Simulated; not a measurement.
# BrF6Bi, r2SCAN: a self-consistent calculation at fixed positions

Program: an electronic-structure code (development build), plane waves with its own PAW datasets. The cell is a known structure type with other elements put in, at an estimated volume. It was generated, and needn't be a real material.

## Input

Lengths are in Å, energies in eV and positions fractional. Keys for the starting density, mixing and convergence are left out.

```yaml
crystal:
  lattice:
    - [3.871452, 2.23518, 2.692929]
    - [-3.871452, 2.23518, 2.692929]
    - [0.0, -4.47037, 2.692929]
  atoms:
    - { symbol: Br, position: [0.5, 0.5, 0.5] }
    - { symbol: F, position: [0.716, 0.789, 0.103] }
    - { symbol: F, position: [0.103, 0.716, 0.789] }
    - { symbol: F, position: [0.789, 0.103, 0.716] }
    - { symbol: F, position: [0.284, 0.211, 0.897] }
    - { symbol: F, position: [0.897, 0.284, 0.211] }
    - { symbol: F, position: [0.211, 0.897, 0.284] }
    - { symbol: Bi, position: [0.0, 0.0, 0.0] }
kpoints:
  mp_grid: { grid: [4, 4, 4], shift: [0.5, 0.5, 0.5] }
magnetization:
  spin_polarized: false
scf:
  occupations: { method: fermi_dirac }
  lower_state_search: "off"
hamiltonian:
  pseudopotentials: { kind: paw }
  xc: r2scan
total_charge: 1
basis:
  ecutwfc: 500
```

## Result

- Free energy: -20054.7421 eV per cell, -2506.8428 eV per atom (its zero depends on the PAW datasets)
- Energy extrapolated to zero smearing: -20054.5776 eV per cell
- Valence electrons: 63
- k-points at the start of the run: 12
- Spin: not polarised

Electrons near each atom are the smooth valence density's integral over a sphere (radii in Å: Br 1.40, F 0.96, Bi 1.40). The spheres may overlap, only waves up to 11 Å⁻¹ are summed, and the values aren't ionic charges.

| Atom | Electrons |
|---|---|
| Br 1 | 5.16 |
| F 2 | 6.69 |
| F 3 | 6.69 |
| F 4 | 6.69 |
| F 5 | 6.69 |
| F 6 | 6.69 |
| F 7 | 6.69 |
| Bi 8 | 13.89 |

Long-wave Fourier components of the smooth valence density, as its integral over the cell times exp(-iG·r), in electrons:

| h k l | d, Å | Re | Im |
|---|---|---|---|
| 0 1 0 | 5.160 | 17.2 | 0.00 |
| 1 0 0 | 5.160 | 17.2 | 0.00 |
| 0 0 1 | 5.160 | 17.2 | 0.00 |
| 0 1 -1 | 3.872 | 10.1 | 0.00 |
| 1 -1 0 | 3.872 | 10.1 | 0.00 |
| 1 0 -1 | 3.872 | 10.1 | 0.00 |
| 0 1 1 | 3.460 | 14.1 | 0.00 |
| 1 1 0 | 3.460 | 14.1 | 0.00 |
| 1 0 1 | 3.460 | 14.1 | 0.00 |
| 1 1 -1 | 3.097 | 12.0 | 0.00 |
| 1 -1 -1 | 3.097 | 12.0 | 0.00 |
| 1 -1 1 | 3.097 | 12.0 | 0.00 |
| 1 1 1 | 2.693 | -18.7 | 0.00 |
| 0 2 0 | 2.580 | -6.60 | 0.00 |

This state isn't known to be the ground state.
